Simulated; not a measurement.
# Cd2Mn4O8, a composed functional: a self-consistent calculation at fixed positions

Program: an electronic-structure code (development build), plane waves with its own PAW datasets. The cell is a known structure type with other elements put in, at an estimated volume. It was generated, and needn't be a real material.

## Input

Lengths are in Å, energies in eV and positions fractional. Keys for the starting density, mixing and convergence are left out.

```yaml
crystal:
  lattice:
    - [0.0, 6.0022, 0.0]
    - [6.0022, 0.0, 0.0]
    - [3.0011, 3.0011, -4.865062]
  atoms:
    - { symbol: Cd, position: [0.0, 0.0, 0.0] }
    - { symbol: Cd, position: [0.75, 0.25, 0.5] }
    - { symbol: Mn, position: [0.875, 0.625, 0.75] }
    - { symbol: Mn, position: [0.375, 0.625, 0.25] }
    - { symbol: Mn, position: [0.375, 0.625, 0.75] }
    - { symbol: Mn, position: [0.375, 0.125, 0.25] }
    - { symbol: O, position: [0.624, 0.377, 0.246] }
    - { symbol: O, position: [0.127, 0.38, 0.746] }
    - { symbol: O, position: [0.13, 0.377, 0.246] }
    - { symbol: O, position: [0.127, 0.874, 0.746] }
    - { symbol: O, position: [0.126, 0.873, 0.254] }
    - { symbol: O, position: [0.623, 0.376, 0.754] }
    - { symbol: O, position: [0.62, 0.873, 0.254] }
    - { symbol: O, position: [0.623, 0.87, 0.754] }
kpoints:
  mp_grid: { grid: [4, 4, 4], shift: [0.0, 0.0, 0.5] }
magnetization:
  spin_polarized: false
scf:
  occupations: { method: fermi_dirac, width: 0.0918 }
  lower_state_search: "off"
hamiltonian:
  pseudopotentials: { kind: paw }
  xc: { exchange: slater, correlation: none }
total_charge: -1
basis:
  ecutwfc: 420
```

## Result

- Free energy: -35416.2216 eV per cell, -2529.7301 eV per atom (its zero depends on the PAW datasets)
- Energy extrapolated to zero smearing: -35415.8277 eV per cell
- Valence electrons: 149
- k-points at the start of the run: 11
- Spin: not polarised

Electrons near each atom are the smooth valence density's integral over a sphere (radii in Å: Cd 1.40, Mn 1.40, O 0.95). The spheres may overlap, only waves up to 11 Å⁻¹ are summed, and the values aren't ionic charges.

| Atom | Electrons |
|---|---|
| Cd 1 | 19.61 |
| Cd 2 | 19.61 |
| Mn 3 | 14.37 |
| Mn 4 | 14.37 |
| Mn 5 | 14.37 |
| Mn 6 | 14.37 |
| O 7 | 5.58 |
| O 8 | 5.58 |
| O 9 | 5.58 |
| O 10 | 5.58 |
| O 11 | 5.58 |
| O 12 | 5.58 |
| O 13 | 5.58 |
| O 14 | 5.58 |

Long-wave Fourier components of the smooth valence density, as its integral over the cell times exp(-iG·r), in electrons:

| h k l | d, Å | Re | Im |
|---|---|---|---|
| 0 1 0 | 5.108 | -1.62 | 1.62 |
| 0 1 1 | 5.108 | -1.62 | -1.62 |
| 1 0 0 | 5.108 | -1.62 | -1.62 |
| 1 0 1 | 5.108 | -1.62 | 1.62 |
| 1 1 0 | 3.198 | 27.9 | 0.00 |
| 1 1 2 | 3.198 | 27.9 | 0.00 |
| 1 -1 1 | 3.198 | 27.9 | 0.00 |
| 1 -1 -1 | 3.198 | 27.9 | 0.00 |
| 0 2 1 | 3.001 | 26.8 | 0.00 |
| 2 0 1 | 3.001 | 26.8 | 0.00 |
| 0 1 2 | 2.853 | 26.8 | -26.8 |
| 0 1 -1 | 2.853 | 26.8 | 26.8 |
| 1 0 2 | 2.853 | 26.8 | 26.8 |
| 1 0 -1 | 2.853 | 26.8 | -26.8 |

This state isn't known to be the ground state.
